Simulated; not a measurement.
# Ag, a composed functional: a self-consistent calculation at fixed positions

Program: an electronic-structure code (development build), plane waves with its own PAW datasets. The cell is a known structure type with other elements put in, then strained and with its atoms displaced. It was generated, and needn't be a real material.

## Input

Lengths are in Å, energies in eV and positions fractional. Keys for the starting density, mixing and convergence are left out.

```yaml
crystal:
  lattice:
    - [-2.069713, 2.065625, 2.081883]
    - [2.059905, -2.090253, 2.096704]
    - [2.074606, 2.095146, -2.106512]
  atoms:
    - { symbol: Ag, position: [0.75705, 0.863759, 0.938054] }
kpoints:
  mp_grid: { grid: [6, 6, 6], shift: [0.5, 0.5, 0.0] }
magnetization:
  spin_polarized: false
scf:
  occupations: { method: fermi_dirac }
  lower_state_search: "off"
hamiltonian:
  pseudopotentials: { kind: paw }
  xc: { exchange: rpbe, correlation: lda }
basis:
  ecutwfc: 420
```

## Result

- Free energy: -7651.5765 eV per cell, -7651.5765 eV per atom (its zero depends on the PAW datasets)
- Energy extrapolated to zero smearing: -7651.5695 eV per cell
- Valence electrons: 19
- k-points at the start of the run: 108
- Spin: not polarised

Electrons near each atom are the smooth valence density's integral over a sphere (radii in Å: Ag 1.40). The spheres may overlap, only waves up to 11 Å⁻¹ are summed, and the values aren't ionic charges.

| Atom | Electrons |
|---|---|
| Ag 1 | 17.78 |

Long-wave Fourier components of the smooth valence density, as its integral over the cell times exp(-iG·r), in electrons:

| h k l | d, Å | Re | Im |
|---|---|---|---|
| 0 1 -1 | 2.966 | 11.2 | 5.65 |
| 1 0 -1 | 2.946 | 5.25 | 11.3 |
| 0 0 1 | 2.936 | 11.5 | 4.73 |
| 0 1 0 | 2.932 | 8.17 | 9.41 |
| 1 0 0 | 2.931 | 0.55 | 12.4 |
| 1 -1 0 | 2.929 | 9.75 | 7.73 |
| 1 1 -1 | 2.089 | -3.68 | 8.18 |
| 1 -1 1 | 2.080 | 4.36 | 7.78 |
| 1 -1 -1 | 2.067 | 8.50 | 2.46 |
| 1 1 -2 | 1.712 | -0.22 | 6.63 |
| 0 1 -2 | 1.707 | 6.59 | 0.51 |
| 0 2 -1 | 1.705 | 1.62 | 6.39 |
| 1 -2 1 | 1.702 | 6.44 | 1.33 |
| 1 0 -2 | 1.700 | 4.81 | 4.46 |

This state isn't known to be the ground state.
